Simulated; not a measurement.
# S8Ru4Cd2Ge2Co, r2SCAN +U: a self-consistent calculation at fixed positions

Program: an electronic-structure code (development build), plane waves with its own PAW datasets. The cell is a crystal's, with a point defect. It was generated, and needn't be a real material.

## Input

Lengths are in Å, energies in eV and positions fractional. Keys for the starting density, mixing and convergence are left out.

```yaml
crystal:
  lattice:
    - [7.948785, -0.004852, 0.058712]
    - [-0.004135, 6.74834, -0.046345]
    - [0.04808, -0.044535, 6.521218]
  atoms:
    - { symbol: S, position: [0.263292, 0.33225, 0.36345] }
    - { symbol: S, position: [0.272795, 0.615568, 0.858609] }
    - { symbol: S, position: [0.79309, 0.342475, 0.346012] }
    - { symbol: S, position: [0.736516, 0.648508, 0.861509] }
    - { symbol: S, position: [0.966002, 0.209356, 0.843576] }
    - { symbol: S, position: [0.508554, 0.800179, 0.365646] }
    - { symbol: Ru, position: [0.258416, 0.322594, 0.01262] }
    - { symbol: Ru, position: [0.249765, 0.659029, 0.494442] }
    - { symbol: Ru, position: [0.728549, 0.311651, 0.050019] }
    - { symbol: Ru, position: [0.753217, 0.669768, 0.488538] }
    - { symbol: S, position: [0.013492, 0.846815, 0.386588] }
    - { symbol: S, position: [0.492525, 0.137773, 0.862898] }
    - { symbol: Cd, position: [0.002621, 0.837783, 0.015914] }
    - { symbol: Cd, position: [0.496029, 0.18188, 0.528911] }
    - { symbol: Ge, position: [0.006281, 0.17496, 0.493324] }
    - { symbol: Ge, position: [0.496982, 0.812924, 0.990181] }
    - { symbol: Co, position: [0.47501, 0.502397, 0.795941] }
kpoints:
  mp_grid: { grid: [3, 3, 3], shift: [0.5, 0.5, 0.5] }
magnetization:
  spin_polarized: false
scf:
  occupations: { method: fermi_dirac, width: 0.011 }
  lower_state_search: "off"
hamiltonian:
  pseudopotentials: { kind: paw }
  xc: r2scan
  hubbard:
    projectors: all-electron-ortho-atomic
    sites: [{ species: Co, l: d, u_eff: 5.43 }]
total_charge: 1
basis:
  ecutwfc: 500
```

## Result

- Free energy: -61085.2725 eV per cell, -3593.2513 eV per atom (its zero depends on the PAW datasets)
- Energy extrapolated to zero smearing: -61085.2694 eV per cell
- Valence electrons: 196
- k-points at the start of the run: 14
- Spin: not polarised

Electrons near each atom are the smooth valence density's integral over a sphere (radii in Å: S 1.32, Ru 1.40, Cd 1.40, Ge 1.40, Co 1.39). The spheres may overlap, only waves up to 11 Å⁻¹ are summed, and the values aren't ionic charges.

| Atom | Electrons |
|---|---|
| S 1 | 5.53 |
| S 2 | 6.19 |
| S 3 | 5.83 |
| S 4 | 5.39 |
| S 5 | 5.30 |
| S 6 | 5.39 |
| Ru 7 | 15.16 |
| Ru 8 | 15.04 |
| Ru 9 | 15.31 |
| Ru 10 | 15.01 |
| S 11 | 5.45 |
| S 12 | 5.59 |
| Cd 13 | 18.59 |
| Cd 14 | 18.90 |
| Ge 15 | 13.04 |
| Ge 16 | 13.00 |
| Co 17 | 17.54 |

Eigenvalues of the Hubbard occupation matrices (for one spin):

- Co 17 3d: 0.63 0.81 0.84 0.91 0.93

Long-wave Fourier components of the smooth valence density, as its integral over the cell times exp(-iG·r), in electrons:

| h k l | d, Å | Re | Im |
|---|---|---|---|
| 1 0 0 | 7.948 | -18.8 | -3.59 |
| 0 1 0 | 6.748 | -17.7 | -2.95 |
| 0 0 1 | 6.520 | 3.23 | 10.6 |
| 1 -1 0 | 5.147 | 18.8 | -3.96 |
| 1 1 0 | 5.141 | 17.6 | 11.7 |
| 1 0 1 | 5.078 | 6.40 | -20.4 |
| 1 0 -1 | 5.005 | -4.25 | 20.6 |
| 0 1 -1 | 4.721 | -1.69 | 15.7 |
| 0 1 1 | 4.657 | -1.43 | -7.58 |
| 1 -1 1 | 4.080 | 3.41 | 13.2 |
| 1 1 -1 | 4.039 | 15.0 | -6.11 |
| 1 1 1 | 4.035 | 6.35 | 9.80 |
| 1 -1 -1 | 4.001 | 11.4 | -11.1 |
| 2 0 0 | 3.974 | 20.3 | 6.78 |

This state isn't known to be the ground state.
